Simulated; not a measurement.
# UB2Os3, a composed functional: a self-consistent calculation at fixed positions

Program: an electronic-structure code (development build), plane waves with its own PAW datasets. The cell matches entry 1510805 of the Crystallography Open Database, at 1.003 times its volume per atom.

## Input

Lengths are in Å, energies in eV and positions fractional. Keys for the starting density, mixing and convergence are left out.

```yaml
crystal:
  lattice:
    - [5.528219, 0.0, 0.0]
    - [-2.764109, 4.78758, 0.0]
    - [0.0, 0.0, 2.978812]
  atoms:
    - { symbol: U, position: [0.0, 0.0, 0.0] }
    - { symbol: B, position: [0.3333, 0.6667, 0.0] }
    - { symbol: B, position: [0.6666, 0.3333, 0.0] }
    - { symbol: Os, position: [0.5, 0.0, 0.5] }
    - { symbol: Os, position: [0.5, 0.5, 0.5] }
    - { symbol: Os, position: [0.0, 0.5, 0.5] }
kpoints:
  mp_grid: { grid: [2, 2, 4], shift: [0, 0, 0] }
magnetization:
  spin_polarized: false
scf:
  occupations: { method: fermi_dirac }
hamiltonian:
  pseudopotentials: { kind: paw }
  xc:
    exchange: pbe
    correlation: pbe
    exx: [{ coeff: 0.381, omega: 1.116 }, { coeff: 0.06 }]
basis:
  ecutwfc: 420
```

## Result

The hybrid ran on the mesh above. Its free energy and density were then corrected to a 4×4×6 mesh, by adding the change that a PBE run showed between the two meshes.

- Free energy: -48561.0000 eV per cell, -8093.5000 eV per atom (its zero depends on the PAW datasets)
- Valence electrons: 68
- k-points at the start of the run: 9
- Spin: not polarised

Electrons near each atom are the smooth valence density's integral over a sphere (radii in Å: U 1.40, B 1.15, Os 1.40). The spheres may overlap, only waves up to 11 Å⁻¹ are summed, and the values aren't ionic charges.

| Atom | Electrons |
|---|---|
| U 1 | 10.94 |
| B 2 | 3.40 |
| B 3 | 3.40 |
| Os 4 | 15.30 |
| Os 5 | 15.30 |
| Os 6 | 15.30 |

Long-wave Fourier components of the smooth valence density, as the integral over the cell of the density times exp(-iG·r), in electrons:

| h k l | d, Å | Re | Im |
|---|---|---|---|
| 0 1 0 | 4.788 | -5.43 | 0.00 |
| 1 -1 0 | 4.788 | -5.43 | 0.00 |
| 1 0 0 | 4.788 | -5.43 | 0.00 |
| 0 0 1 | 2.979 | -19.1 | 0.00 |
| 1 1 0 | 2.764 | -1.44 | 0.00 |
| 1 -2 0 | 2.764 | -1.44 | 0.00 |
| 2 -1 0 | 2.764 | -1.44 | 0.00 |
| 0 1 1 | 2.529 | 10.0 | 0.00 |
| 0 1 -1 | 2.529 | 10.0 | 0.00 |
| 1 0 1 | 2.529 | 10.0 | 0.00 |
| 1 0 -1 | 2.529 | 10.0 | 0.00 |
| 1 -1 1 | 2.529 | 10.0 | 0.00 |
| 1 -1 -1 | 2.529 | 10.0 | 0.00 |
| 0 2 0 | 2.394 | 22.9 | 0.00 |

This state isn't known to be the ground state.
